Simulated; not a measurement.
# Li2Cd2Sn8, a composed functional: a self-consistent calculation at fixed positions

Program: an electronic-structure code (development build), plane waves with its own PAW datasets. The cell is a known structure type with other elements put in, then strained and with its atoms displaced. It was generated, and needn't be a real material.

## Input

Lengths are in Å, energies in eV and positions fractional. Keys for the starting density, mixing and convergence are left out.

```yaml
crystal:
  lattice:
    - [0.016495, 6.888373, -0.007489]
    - [6.872617, 0.016495, 0.007832]
    - [3.4378, 3.458894, -5.947866]
  atoms:
    - { symbol: Li, position: [0.002885, 0.038553, 0.998688] }
    - { symbol: Li, position: [0.515616, 0.516185, 0.985301] }
    - { symbol: Cd, position: [0.230048, 0.269948, 0.488436] }
    - { symbol: Cd, position: [0.770669, 0.70332, 0.505474] }
    - { symbol: Sn, position: [0.707842, 0.499726, 0.287411] }
    - { symbol: Sn, position: [0.560981, 0.083202, 0.209951] }
    - { symbol: Sn, position: [0.997906, 0.180259, 0.256057] }
    - { symbol: Sn, position: [0.130952, 0.6723, 0.344018] }
    - { symbol: Sn, position: [0.809366, 0.317521, 0.723378] }
    - { symbol: Sn, position: [0.980178, 0.82423, 0.727697] }
    - { symbol: Sn, position: [0.478411, 0.983256, 0.753111] }
    - { symbol: Sn, position: [0.26781, 0.450433, 0.748845] }
kpoints:
  mp_grid: { grid: [3, 3, 3], shift: [0.5, 0.0, 0.5] }
magnetization:
  spin_polarized: false
scf:
  occupations: { method: fermi_dirac }
  lower_state_search: "off"
hamiltonian:
  pseudopotentials: { kind: paw }
  xc: { exchange: { slater: 0.6, pbe: 0.4 }, correlation: lyp }
basis:
  ecutwfc: 420
```

## Result

- Free energy: -63868.7316 eV per cell, -5322.3943 eV per atom (its zero depends on the PAW datasets)
- Energy extrapolated to zero smearing: -63868.6500 eV per cell
- Valence electrons: 158
- k-points at the start of the run: 14
- Spin: not polarised

Electrons near each atom are the smooth valence density's integral over a sphere (radii in Å: Li 1.40, Cd 1.40, Sn 1.40). The spheres may overlap, only waves up to 11 Å⁻¹ are summed, and the values aren't ionic charges.

| Atom | Electrons |
|---|---|
| Li 1 | 2.88 |
| Li 2 | 2.68 |
| Cd 3 | 18.98 |
| Cd 4 | 19.25 |
| Sn 5 | 12.24 |
| Sn 6 | 12.20 |
| Sn 7 | 12.28 |
| Sn 8 | 12.58 |
| Sn 9 | 12.50 |
| Sn 10 | 12.21 |
| Sn 11 | 12.14 |
| Sn 12 | 12.24 |

Long-wave Fourier components of the smooth valence density, as its integral over the cell times exp(-iG·r), in electrons:

| h k l | d, Å | Re | Im |
|---|---|---|---|
| 1 0 1 | 5.967 | -6.57 | -0.86 |
| 0 1 0 | 5.957 | -8.57 | -9.83 |
| 1 0 0 | 5.955 | 13.4 | 6.67 |
| 0 0 1 | 5.948 | -40.9 | 2.00 |
| 0 1 1 | 5.945 | 8.81 | -4.41 |
| 1 1 1 | 4.877 | 17.7 | -4.20 |
| 1 -1 0 | 4.854 | 10.8 | -7.15 |
| 1 1 0 | 3.771 | -23.7 | 4.55 |
| 1 1 2 | 3.771 | -26.4 | -2.95 |
| 1 -1 1 | 3.766 | -25.1 | 7.30 |
| 1 -1 -1 | 3.755 | -18.7 | 6.63 |
| 2 0 1 | 3.444 | 4.79 | -1.91 |
| 1 0 2 | 3.440 | 9.96 | -1.68 |
| 0 1 -1 | 3.438 | 18.1 | -6.25 |

This state isn't known to be the ground state.
